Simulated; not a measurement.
# KF3Pb, a composed functional: a self-consistent calculation at fixed positions

Program: an electronic-structure code (development build), plane waves with its own PAW datasets. The cell is a known structure type with other elements put in, then strained and with its atoms displaced. It was generated, and needn't be a real material.

## Input

Lengths are in Å, energies in eV and positions fractional. Keys for the starting density, mixing and convergence are left out.

```yaml
crystal:
  lattice:
    - [4.615723, 0.001011, -0.00707]
    - [0.001011, 4.614277, 0.007867]
    - [-0.00707, 0.007867, 4.61243]
  atoms:
    - { symbol: K, position: [0.477212, 0.475172, 0.519086] }
    - { symbol: F, position: [0.494438, 0.003915, 0.991832] }
    - { symbol: F, position: [0.967567, 0.476022, 0.021661] }
    - { symbol: F, position: [0.008965, 0.020125, 0.491537] }
    - { symbol: Pb, position: [0.026249, 0.987079, 0.02812] }
kpoints:
  mp_grid: { grid: [4, 4, 4], shift: [0.0, 0.0, 0.0] }
magnetization:
  spin_polarized: false
scf:
  occupations: { method: fermi_dirac }
  lower_state_search: "off"
hamiltonian:
  pseudopotentials: { kind: paw }
  xc: { exchange: r2scan, correlation: pbe }
basis:
  ecutwfc: 500
```

## Result

- Free energy: -15894.7747 eV per cell, -3178.9549 eV per atom (its zero depends on the PAW datasets)
- Energy extrapolated to zero smearing: -15894.7747 eV per cell
- Valence electrons: 44
- k-points at the start of the run: 36
- Spin: not polarised

Electrons near each atom are the smooth valence density's integral over a sphere (radii in Å: K 1.40, F 0.96, Pb 1.40). The spheres may overlap, only waves up to 11 Å⁻¹ are summed, and the values aren't ionic charges.

| Atom | Electrons |
|---|---|
| K 1 | 7.78 |
| F 2 | 6.76 |
| F 3 | 6.75 |
| F 4 | 6.76 |
| Pb 5 | 12.02 |

Long-wave Fourier components of the smooth valence density, as its integral over the cell times exp(-iG·r), in electrons:

| h k l | d, Å | Re | Im |
|---|---|---|---|
| 1 0 0 | 4.616 | 9.91 | -1.88 |
| 0 1 0 | 4.614 | 10.2 | -2.14 |
| 0 0 1 | 4.612 | 9.95 | -1.84 |
| 0 1 1 | 3.268 | 7.70 | 0.01 |
| 1 0 -1 | 3.268 | 7.24 | 4.17 |
| 1 1 0 | 3.264 | 7.72 | -2.17 |
| 1 -1 0 | 3.263 | 7.47 | -2.32 |
| 1 0 1 | 3.258 | 7.26 | -2.62 |
| 0 1 -1 | 3.257 | 7.55 | 2.49 |
| 1 -1 -1 | 2.669 | -13.3 | -2.10 |
| 1 1 1 | 2.665 | -13.4 | -3.21 |
| 1 1 -1 | 2.664 | -12.3 | -2.22 |
| 1 -1 1 | 2.658 | -13.8 | -2.89 |
| 2 0 0 | 2.308 | 22.3 | 0.91 |

This state isn't known to be the ground state.
